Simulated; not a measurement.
# F4Fe2, a composed functional: a self-consistent calculation at fixed positions

Program: an electronic-structure code (development build), plane waves with its own PAW datasets. The cell is a known structure type with other elements put in, at an estimated volume. It was generated, and needn't be a real material.

## Input

Lengths are in Å, energies in eV and positions fractional. Keys for the starting density, mixing and convergence are left out.

```yaml
crystal:
  lattice:
    - [4.688358, 0.0, 0.0]
    - [0.0, 4.688358, 0.0]
    - [0.0, 0.0, 3.157785]
  atoms:
    - { symbol: F, position: [0.305, 0.305, 0.0], spin: 0.0 }
    - { symbol: F, position: [0.195, 0.805, 0.5], spin: 0.0 }
    - { symbol: F, position: [0.695, 0.695, 0.0], spin: 0.0 }
    - { symbol: F, position: [0.805, 0.195, 0.5], spin: 0.0 }
    - { symbol: Fe, position: [0.0, 0.0, 0.0], spin: 4.0 }
    - { symbol: Fe, position: [0.5, 0.5, 0.5], spin: 4.0 }
kpoints:
  mp_grid: { grid: [2, 2, 3], shift: [0, 0, 0] }
magnetization:
  spin_polarized: true
scf:
  occupations: { method: fermi_dirac, width: 0.0142 }
  lower_state_search: full
hamiltonian:
  pseudopotentials: { kind: paw }
  xc:
    exchange: pbe
    correlation: pbe
    exx: { coeff: 0.196, omega: 0.323 }
basis:
  ecutwfc: 420
```

## Result

The hybrid ran on the mesh above. Its free energy and density were then corrected to a 4×4×6 mesh, by adding the change that a PBE run showed between the two meshes.

- Free energy: -12194.3066 eV per cell, -2032.3844 eV per atom (its zero depends on the PAW datasets)
- Valence electrons: 60
- Spin: collinear
- Total spin moment of the cell: about 0.0 μB

Electrons near each atom are the smooth valence density's integral over a sphere (radii in Å: F 0.96, Fe 1.40). The spheres may overlap, only waves up to 11 Å⁻¹ are summed, and the values aren't ionic charges. The spin moments are the program's own, from other spheres that don't overlap.

| Atom | Electrons | Spin moment, μB |
|---|---|---|
| F 1 | 6.80 | 0.02 |
| F 2 | 6.80 | -0.02 |
| F 3 | 6.80 | 0.02 |
| F 4 | 6.80 | -0.02 |
| Fe 5 | 15.56 | -3.44 |
| Fe 6 | 15.56 | 3.44 |

Long-wave Fourier components of the smooth valence density, as its integral over the cell times exp(-iG·r), in electrons:

| h k l | d, Å | Re | Im |
|---|---|---|---|
| 1 1 0 | 3.315 | 26.4 | 0.00 |
| 1 -1 0 | 3.315 | 26.4 | 0.00 |
| 0 1 1 | 2.619 | 14.0 | 0.00 |
| 0 1 -1 | 2.619 | 14.0 | 0.00 |
| 1 0 1 | 2.619 | 14.0 | 0.00 |
| 1 0 -1 | 2.619 | 14.0 | 0.00 |
| 0 2 0 | 2.344 | 5.10 | 0.00 |
| 2 0 0 | 2.344 | 5.10 | 0.00 |
| 1 1 1 | 2.287 | -16.1 | 0.00 |
| 1 1 -1 | 2.287 | -16.1 | 0.00 |
| 1 -1 1 | 2.287 | 16.1 | 0.00 |
| 1 -1 -1 | 2.287 | 16.1 | 0.00 |
| 1 2 0 | 2.097 | 10.4 | 0.00 |
| 1 -2 0 | 2.097 | -10.4 | 0.00 |

This state isn't known to be the ground state.
